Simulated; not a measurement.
# Se2Fe2, a composed functional: a self-consistent calculation at fixed positions

Program: an electronic-structure code (development build), plane waves with its own PAW datasets. The cell is a known structure type with other elements put in, at an estimated volume. It was generated, and needn't be a real material.

## Input

Lengths are in Å, energies in eV and positions fractional. Keys for the starting density, mixing and convergence are left out.

```yaml
crystal:
  lattice:
    - [1.838328, 3.184075, 0.0]
    - [-1.838328, 3.184075, 0.0]
    - [0.0, 0.0, 5.281383]
  atoms:
    - { symbol: Se, position: [0.3333, 0.3334, 0.25] }
    - { symbol: Se, position: [0.6666, 0.6667, 0.75] }
    - { symbol: Fe, position: [0.0, 0.0, 0.0], spin: 4.0 }
    - { symbol: Fe, position: [0.0, 0.0, 0.5], spin: -4.0 }
kpoints:
  mp_grid: { grid: [3, 3, 2], shift: [0, 0, 0] }
magnetization:
  spin_polarized: true
scf:
  occupations: { method: fermi_dirac }
hamiltonian:
  pseudopotentials: { kind: paw }
  xc:
    exchange: hjs_pbesol
    correlation: pbesol
    exx: { coeff: 0.169, omega: 0.213 }
basis:
  ecutwfc: 420
```

## Result

The hybrid ran on the mesh above. Its free energy and density were then corrected to a 6×6×4 mesh, by adding the change that a PBEsol run showed between the two meshes.

- Free energy: -19776.1343 eV per cell, -4944.0336 eV per atom (its zero depends on the PAW datasets)
- Valence electrons: 64
- Spin: collinear
- Total spin moment of the cell: about 0.0 μB

Electrons near each atom are the smooth valence density's integral over a sphere (radii in Å: Se 1.40, Fe 1.40). The spheres may overlap, only waves up to 11 Å⁻¹ are summed, and the values aren't ionic charges. The spin moments are the program's own, from other spheres that don't overlap.

| Atom | Electrons | Spin moment, μB |
|---|---|---|
| Se 1 | 15.36 | 0.00 |
| Se 2 | 15.36 | 0.00 |
| Fe 3 | 15.66 | 3.16 |
| Fe 4 | 15.66 | -3.16 |

Long-wave Fourier components of the smooth valence density, as its integral over the cell times exp(-iG·r), in electrons:

| h k l | d, Å | Re | Im |
|---|---|---|---|
| 0 1 0 | 3.184 | 12.2 | 0.00 |
| 1 0 0 | 3.184 | 12.2 | 0.00 |
| 1 1 0 | 3.184 | 12.2 | 0.00 |
| 0 1 1 | 2.727 | -17.8 | 0.01 |
| 0 1 -1 | 2.727 | 17.6 | -0.01 |
| 1 0 1 | 2.727 | -17.7 | -0.01 |
| 1 0 -1 | 2.727 | 17.7 | 0.01 |
| 1 1 1 | 2.727 | 17.8 | 0.00 |
| 1 1 -1 | 2.727 | -17.6 | 0.00 |
| 0 0 2 | 2.641 | 1.11 | 0.00 |
| 0 1 2 | 2.033 | 24.9 | 0.00 |
| 0 1 -2 | 2.033 | 25.0 | 0.00 |
| 1 0 2 | 2.033 | 25.0 | 0.00 |
| 1 0 -2 | 2.033 | 25.0 | 0.00 |

This state isn't known to be the ground state.
